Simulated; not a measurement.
# Nd2Cu2Sb4, a composed functional: a self-consistent calculation at fixed positions

Program: an electronic-structure code (development build), plane waves with its own PAW datasets. The cell is a known structure type with other elements put in, then strained and with its atoms displaced. It was generated, and needn't be a real material.

## Input

Lengths are in Å, energies in eV and positions fractional. Keys for the starting density, mixing and convergence are left out.

```yaml
crystal:
  lattice:
    - [4.381257, 0.018514, -0.003535]
    - [0.018514, 4.277734, -0.019945]
    - [-0.008212, -0.046334, 10.040879]
  atoms:
    - { symbol: Nd, position: [0.275695, 0.208566, 0.752127] }
    - { symbol: Nd, position: [0.72872, 0.796819, 0.218359] }
    - { symbol: Cu, position: [0.743609, 0.303547, 0.009195] }
    - { symbol: Cu, position: [0.264315, 0.793057, 0.98427] }
    - { symbol: Sb, position: [0.783142, 0.214314, 0.524796] }
    - { symbol: Sb, position: [0.280542, 0.73263, 0.493357] }
    - { symbol: Sb, position: [0.245214, 0.256176, 0.174026] }
    - { symbol: Sb, position: [0.735915, 0.76952, 0.836765] }
kpoints:
  mp_grid: { grid: [4, 4, 2], shift: [0.5, 0.0, 0.5] }
magnetization:
  spin_polarized: false
scf:
  occupations: { method: fermi_dirac }
  lower_state_search: "off"
hamiltonian:
  pseudopotentials: { kind: paw }
  xc:
    exchange: { pbe: { weight: 1.0, kappa: 0.89, mu: 0.244 } }
    correlation: pbe
basis:
  ecutwfc: 420
```

## Result

- Free energy: -54022.6170 eV per cell, -6752.8271 eV per atom (its zero depends on the PAW datasets)
- Energy extrapolated to zero smearing: -54022.0325 eV per cell
- Valence electrons: 126
- k-points at the start of the run: 16
- Spin: not polarised

Electrons near each atom are the smooth valence density's integral over a sphere (radii in Å: Nd 1.40, Cu 1.40, Sb 1.40). The spheres may overlap, only waves up to 11 Å⁻¹ are summed, and the values aren't ionic charges.

| Atom | Electrons |
|---|---|
| Nd 1 | 11.60 |
| Nd 2 | 11.61 |
| Cu 3 | 18.53 |
| Cu 4 | 18.55 |
| Sb 5 | 13.12 |
| Sb 6 | 13.09 |
| Sb 7 | 13.25 |
| Sb 8 | 13.30 |

Long-wave Fourier components of the smooth valence density, as its integral over the cell times exp(-iG·r), in electrons:

| h k l | d, Å | Re | Im |
|---|---|---|---|
| 0 0 1 | 10.040 | 25.3 | 2.15 |
| 0 0 2 | 5.020 | 24.9 | -4.22 |
| 1 0 0 | 4.381 | -5.47 | 0.00 |
| 0 1 0 | 4.277 | 6.32 | 0.35 |
| 1 0 -1 | 4.018 | -1.58 | 3.58 |
| 1 0 1 | 4.013 | -4.15 | 1.47 |
| 0 1 -1 | 3.949 | 1.36 | -0.32 |
| 0 1 1 | 3.922 | -3.76 | 4.54 |
| 0 0 3 | 3.347 | -12.3 | 5.62 |
| 1 0 -2 | 3.304 | 5.37 | 3.07 |
| 1 0 2 | 3.298 | -4.47 | -0.15 |
| 0 1 -2 | 3.271 | 17.2 | 1.20 |
| 0 1 2 | 3.241 | -25.4 | 3.64 |
| 1 1 0 | 3.074 | 14.6 | -9.36 |

This state isn't known to be the ground state.
